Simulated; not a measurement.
# Y6Li2, PBE: a self-consistent calculation at fixed positions

Program: an electronic-structure code (development build), plane waves with its own PAW datasets. The cell is a known structure type with other elements put in, at an estimated volume. It was generated, and needn't be a real material.

## Input

Lengths are in Å, energies in eV and positions fractional. Keys for the starting density, mixing and convergence are left out.

```yaml
crystal:
  lattice:
    - [6.707438, 0.0, 0.0]
    - [-3.353719, 5.808813, 0.0]
    - [0.0, 0.0, 5.414211]
  atoms:
    - { symbol: "Y", position: [0.833, 0.167, 0.25] }
    - { symbol: "Y", position: [0.666, 0.833, 0.75] }
    - { symbol: "Y", position: [0.833, 0.666, 0.25] }
    - { symbol: "Y", position: [0.167, 0.833, 0.75] }
    - { symbol: "Y", position: [0.334, 0.167, 0.25] }
    - { symbol: "Y", position: [0.167, 0.334, 0.75] }
    - { symbol: Li, position: [0.3333, 0.6667, 0.25] }
    - { symbol: Li, position: [0.6666, 0.3333, 0.75] }
kpoints:
  mp_grid: { grid: [3, 3, 4], shift: [0.0, 0.0, 0.0] }
magnetization:
  spin_polarized: false
scf:
  occupations: { method: fermi_dirac, width: 0.0107 }
  lower_state_search: "off"
hamiltonian:
  pseudopotentials: { kind: paw }
  xc: pbe
basis:
  ecutwfc: 420
```

## Result

- Free energy: -23499.4511 eV per cell, -2937.4314 eV per atom (its zero depends on the PAW datasets)
- Energy extrapolated to zero smearing: -23499.4442 eV per cell
- Valence electrons: 72
- k-points at the start of the run: 12
- Spin: not polarised

Electrons near each atom are the smooth valence density's integral over a sphere (radii in Å: Y 1.40, Li 1.40). The spheres may overlap, only waves up to 11 Å⁻¹ are summed, and the values aren't ionic charges.

| Atom | Electrons |
|---|---|
| Y 1 | 8.96 |
| Y 2 | 8.96 |
| Y 3 | 8.96 |
| Y 4 | 8.96 |
| Y 5 | 8.96 |
| Y 6 | 8.96 |
| Li 7 | 2.73 |
| Li 8 | 2.73 |

Long-wave Fourier components of the smooth valence density, as its integral over the cell times exp(-iG·r), in electrons:

| h k l | d, Å | Re | Im |
|---|---|---|---|
| 0 1 0 | 5.809 | 6.04 | 0.00 |
| 1 0 0 | 5.809 | 6.04 | 0.00 |
| 1 -1 0 | 5.809 | 6.04 | 0.00 |
| 0 1 1 | 3.961 | -8.01 | 0.00 |
| 0 1 -1 | 3.961 | 8.01 | 0.00 |
| 1 0 1 | 3.961 | 8.01 | 0.00 |
| 1 0 -1 | 3.961 | -8.01 | 0.00 |
| 1 -1 1 | 3.961 | -8.01 | 0.00 |
| 1 -1 -1 | 3.961 | 8.01 | 0.00 |
| 1 1 0 | 3.354 | -7.65 | 0.00 |
| 1 -2 0 | 3.354 | -7.65 | 0.00 |
| 2 -1 0 | 3.354 | -7.65 | 0.00 |
| 0 2 0 | 2.904 | -16.7 | 0.00 |
| 2 0 0 | 2.904 | -16.7 | 0.00 |

This state isn't known to be the ground state.
